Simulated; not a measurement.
# Br2Pd, r2SCAN: a self-consistent calculation at fixed positions

Program: an electronic-structure code (development build), plane waves with its own PAW datasets. The system is an isolated atom, molecule or cluster in a periodic box.

## Input

Lengths are in Å, energies in eV and positions fractional. Keys for the starting density, mixing and convergence are left out.

```yaml
crystal:
  lattice:
    - [14.285783, 0.0, 0.0]
    - [0.0, 14.285783, 0.0]
    - [0.0, 0.0, 14.285783]
  atoms:
    - { symbol: Br, position: [0.5, 0.5, 0.5] }
    - { symbol: Pd, position: [0.622199848, 0.377800152, 0.5] }
    - { symbol: Br, position: [0.5, 0.255600303, 0.5] }
kpoints:
  mp_grid: { grid: [1, 1, 1], shift: [0.0, 0.0, 0.0] }
magnetization:
  spin_polarized: false
scf:
  occupations: { method: fermi_dirac }
  lower_state_search: "off"
hamiltonian:
  pseudopotentials: { kind: paw }
  xc: r2scan
basis:
  ecutwfc: 500
```

## Result

- Free energy: -12569.7315 eV per cell, -4189.9105 eV per atom (its zero depends on the PAW datasets)
- Energy extrapolated to zero smearing: -12569.7067 eV per cell
- Valence electrons: 32
- k-points at the start of the run: 1
- Spin: not polarised

Electrons near each atom are the smooth valence density's integral over a sphere (radii in Å: Br 1.40, Pd 1.40). The spheres may overlap, only waves up to 11 Å⁻¹ are summed, and the values aren't ionic charges.

| Atom | Electrons |
|---|---|
| Br 1 | 5.96 |
| Pd 2 | 16.97 |
| Br 3 | 5.96 |

Long-wave Fourier components of the smooth valence density, as its integral over the cell times exp(-iG·r), in electrons:

| h k l | d, Å | Re | Im |
|---|---|---|---|
| 0 0 1 | 14.286 | -31.0 | 0.00 |
| 0 1 0 | 14.286 | -19.6 | -18.9 |
| 1 0 0 | 14.286 | -26.3 | 12.0 |
| 0 1 1 | 10.102 | 19.0 | 18.4 |
| 0 1 -1 | 10.102 | 19.0 | 18.4 |
| 1 0 1 | 10.102 | 25.4 | -11.8 |
| 1 0 -1 | 10.102 | 25.4 | -11.8 |
| 1 1 0 | 10.102 | 23.8 | 6.70 |
| 1 -1 0 | 10.102 | 7.54 | -23.6 |
| 1 1 1 | 8.248 | -23.2 | -6.42 |
| 1 1 -1 | 8.248 | -23.2 | -6.42 |
| 1 -1 1 | 8.248 | -7.23 | 22.9 |
| 1 -1 -1 | 8.248 | -7.23 | 22.9 |
| 0 0 2 | 7.143 | 28.3 | 0.00 |

This state isn't known to be the ground state.
